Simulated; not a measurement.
# Zn2N4C2, a composed functional: a self-consistent calculation at fixed positions

Program: an electronic-structure code (development build), plane waves with its own PAW datasets. The cell is a known structure type with other elements put in, at an estimated volume. It was generated, and needn't be a real material.

## Input

Lengths are in Å, energies in eV and positions fractional. Keys for the starting density, mixing and convergence are left out.

```yaml
crystal:
  lattice:
    - [1.643089, 2.84591, 0.0]
    - [-1.643089, 2.84591, 0.0]
    - [0.0, 0.0, 9.604261]
  atoms:
    - { symbol: Zn, position: [0.0, 0.0, 0.5] }
    - { symbol: Zn, position: [0.0, 0.0, 0.0] }
    - { symbol: "N", position: [0.6667, 0.6666, 0.3805] }
    - { symbol: "N", position: [0.3334, 0.3333, 0.8805] }
    - { symbol: "N", position: [0.6667, 0.6666, 0.1195] }
    - { symbol: "N", position: [0.3333, 0.3333, 0.6195] }
    - { symbol: C, position: [0.6667, 0.6666, 0.25] }
    - { symbol: C, position: [0.3334, 0.3333, 0.75] }
kpoints:
  mp_grid: { grid: [6, 6, 2], shift: [0.0, 0.0, 0.5] }
magnetization:
  spin_polarized: false
scf:
  occupations: { method: fermi_dirac, width: 0.0506 }
  lower_state_search: "off"
hamiltonian:
  pseudopotentials: { kind: paw }
  xc: { exchange: rpw86, correlation: pbe }
basis:
  ecutwfc: 420
```

## Result

- Free energy: -8760.0750 eV per cell, -1095.0094 eV per atom (its zero depends on the PAW datasets)
- Energy extrapolated to zero smearing: -8760.0750 eV per cell
- Valence electrons: 52
- k-points at the start of the run: 36
- Spin: not polarised

Electrons near each atom are the smooth valence density's integral over a sphere (radii in Å: Zn 1.40, N 1.02, C 1.06). The spheres may overlap, only waves up to 11 Å⁻¹ are summed, and the values aren't ionic charges.

| Atom | Electrons |
|---|---|
| Zn 1 | 11.27 |
| Zn 2 | 11.27 |
| N 3 | 5.32 |
| N 4 | 5.32 |
| N 5 | 5.32 |
| N 6 | 5.32 |
| C 7 | 5.04 |
| C 8 | 5.04 |

Long-wave Fourier components of the smooth valence density, as the integral over the cell of the density times exp(-iG·r), in electrons:

| h k l | d, Å | Re | Im |
|---|---|---|---|
| 0 0 2 | 4.802 | 15.4 | 0.00 |
| 0 1 0 | 2.846 | 7.68 | 0.00 |
| 1 0 0 | 2.846 | 7.68 | 0.00 |
| 1 1 0 | 2.846 | 7.68 | 0.00 |
| 0 1 1 | 2.729 | 10.8 | 0.00 |
| 0 1 -1 | 2.729 | -10.8 | 0.00 |
| 1 0 1 | 2.729 | 10.8 | 0.00 |
| 1 0 -1 | 2.729 | -10.8 | 0.00 |
| 1 1 1 | 2.729 | -10.8 | 0.00 |
| 1 1 -1 | 2.729 | 10.8 | 0.00 |
| 0 1 2 | 2.448 | 16.2 | 0.00 |
| 0 1 -2 | 2.448 | 16.2 | 0.00 |
| 1 0 2 | 2.448 | 16.2 | 0.00 |
| 1 0 -2 | 2.448 | 16.2 | 0.00 |

This state isn't known to be the ground state.
